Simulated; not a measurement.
# YbB2Ru3, PBE: a self-consistent calculation at fixed positions

Program: an electronic-structure code (development build), plane waves with its own PAW datasets. The cell is strained, with displaced atoms. It was generated, and needn't be a real material.

## Input

Lengths are in Å, energies in eV and positions fractional. Keys for the starting density, mixing and convergence are left out.

```yaml
crystal:
  lattice:
    - [2.787682, 4.829296, 5.7e-05]
    - [-2.787338, 4.829097, -0.000138]
    - [0.000107, -2.6e-05, 3.069847]
  atoms:
    - { symbol: Yb, position: [0.966105, 0.035912, 0.985269] }
    - { symbol: B, position: [0.297203, 0.34284, 0.027815] }
    - { symbol: B, position: [0.68448, 0.6289, 0.931947] }
    - { symbol: Ru, position: [0.48549, 0.548088, 0.376516] }
    - { symbol: Ru, position: [0.564537, 0.974305, 0.469952] }
    - { symbol: Ru, position: [0.988983, 0.477822, 0.443383] }
kpoints:
  mp_grid: { grid: [4, 4, 6], shift: [0.0, 0.0, 0.5] }
magnetization:
  spin_polarized: false
scf:
  occupations: { method: fermi_dirac }
  lower_state_search: "off"
hamiltonian:
  pseudopotentials: { kind: paw }
  xc: pbe
basis:
  ecutwfc: 420
```

## Result

- Free energy: -31743.4064 eV per cell, -5290.5677 eV per atom (its zero depends on the PAW datasets)
- Energy extrapolated to zero smearing: -31743.2787 eV per cell
- Valence electrons: 78
- k-points at the start of the run: 48
- Spin: not polarised

Electrons near each atom are the smooth valence density's integral over a sphere (radii in Å: Yb 1.40, B 1.15, Ru 1.40). The spheres may overlap, only waves up to 11 Å⁻¹ are summed, and the values aren't ionic charges.

| Atom | Electrons |
|---|---|
| Yb 1 | 22.17 |
| B 2 | 2.97 |
| B 3 | 3.39 |
| Ru 4 | 15.49 |
| Ru 5 | 15.29 |
| Ru 6 | 15.65 |

Long-wave Fourier components of the smooth valence density, as its integral over the cell times exp(-iG·r), in electrons:

| h k l | d, Å | Re | Im |
|---|---|---|---|
| 1 1 0 | 4.829 | 5.35 | -2.89 |
| 1 0 0 | 4.829 | 6.31 | 9.08 |
| 0 1 0 | 4.828 | 4.51 | -0.61 |
| 0 0 1 | 3.070 | -6.64 | -10.4 |
| 2 1 0 | 2.788 | 7.13 | -3.11 |
| 1 2 0 | 2.788 | 9.07 | 5.09 |
| 1 -1 0 | 2.788 | 8.14 | 15.5 |
| 1 1 -1 | 2.591 | 24.4 | 0.59 |
| 1 1 1 | 2.591 | 22.7 | 0.57 |
| 1 0 1 | 2.591 | 18.8 | 5.37 |
| 0 1 -1 | 2.591 | 17.1 | -13.5 |
| 1 0 -1 | 2.591 | 20.0 | -5.75 |
| 0 1 1 | 2.591 | 19.9 | 2.59 |
| 2 2 0 | 2.415 | 33.8 | -4.22 |

This state isn't known to be the ground state.
